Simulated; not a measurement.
# O8Zn4Sn2, PBE: a self-consistent calculation at fixed positions

Program: an electronic-structure code (development build), plane waves with its own PAW datasets. The cell is a known structure type with other elements put in, at an estimated volume. It was generated, and needn't be a real material.

## Input

Lengths are in Å, energies in eV and positions fractional. Keys for the starting density, mixing and convergence are left out.

```yaml
crystal:
  lattice:
    - [5.136308, 0.0, 0.0]
    - [0.0, 9.157558, 0.0]
    - [0.0, 0.0, 2.957128]
  atoms:
    - { symbol: O, position: [0.37, 0.31, 0.0] }
    - { symbol: O, position: [0.63, 0.69, 0.0] }
    - { symbol: O, position: [0.87, 0.19, 0.0] }
    - { symbol: O, position: [0.13, 0.81, 0.0] }
    - { symbol: Zn, position: [0.058, 0.32, 0.5] }
    - { symbol: Zn, position: [0.942, 0.68, 0.5] }
    - { symbol: Zn, position: [0.558, 0.18, 0.5] }
    - { symbol: Zn, position: [0.442, 0.82, 0.5] }
    - { symbol: Sn, position: [0.0, 0.0, 0.0] }
    - { symbol: Sn, position: [0.5, 0.5, 0.0] }
    - { symbol: O, position: [0.21, 0.05, 0.5] }
    - { symbol: O, position: [0.79, 0.95, 0.5] }
    - { symbol: O, position: [0.71, 0.45, 0.5] }
    - { symbol: O, position: [0.29, 0.55, 0.5] }
kpoints:
  mp_grid: { grid: [4, 2, 6], shift: [0.0, 0.5, 0.0] }
magnetization:
  spin_polarized: false
scf:
  occupations: { method: fermi_dirac }
  lower_state_search: "off"
hamiltonian:
  pseudopotentials: { kind: paw }
  xc: pbe
basis:
  ecutwfc: 420
```

## Result

- Free energy: -29857.1688 eV per cell, -2132.6549 eV per atom (its zero depends on the PAW datasets)
- Energy extrapolated to zero smearing: -29857.1688 eV per cell
- Valence electrons: 124
- k-points at the start of the run: 12
- Spin: not polarised

Electrons near each atom are the smooth valence density's integral over a sphere (radii in Å: O 0.95, Zn 1.40, Sn 1.40). The spheres may overlap, only waves up to 11 Å⁻¹ are summed, and the values aren't ionic charges.

| Atom | Electrons |
|---|---|
| O 1 | 5.83 |
| O 2 | 5.83 |
| O 3 | 5.83 |
| O 4 | 5.83 |
| Zn 5 | 11.32 |
| Zn 6 | 11.32 |
| Zn 7 | 11.32 |
| Zn 8 | 11.32 |
| Sn 9 | 14.39 |
| Sn 10 | 14.39 |
| O 11 | 5.92 |
| O 12 | 5.92 |
| O 13 | 5.92 |
| O 14 | 5.92 |

Long-wave Fourier components of the smooth valence density, as its integral over the cell times exp(-iG·r), in electrons:

| h k l | d, Å | Re | Im |
|---|---|---|---|
| 0 2 0 | 4.579 | -2.59 | 0.00 |
| 1 1 0 | 4.480 | 15.7 | 0.00 |
| 1 -1 0 | 4.480 | 15.7 | 0.00 |
| 1 2 0 | 3.418 | 8.42 | 0.00 |
| 1 -2 0 | 3.418 | -8.42 | 0.00 |
| 0 0 1 | 2.957 | -17.5 | 0.00 |
| 1 3 0 | 2.624 | 34.9 | 0.00 |
| 1 -3 0 | 2.624 | 34.9 | 0.00 |
| 2 0 0 | 2.568 | 21.8 | 0.00 |
| 0 2 1 | 2.484 | 8.66 | 0.00 |
| 0 2 -1 | 2.484 | 8.66 | 0.00 |
| 2 1 0 | 2.473 | -5.97 | 0.00 |
| 2 -1 0 | 2.473 | 5.97 | 0.00 |
| 1 1 1 | 2.468 | 25.8 | 0.00 |

This state isn't known to be the ground state.
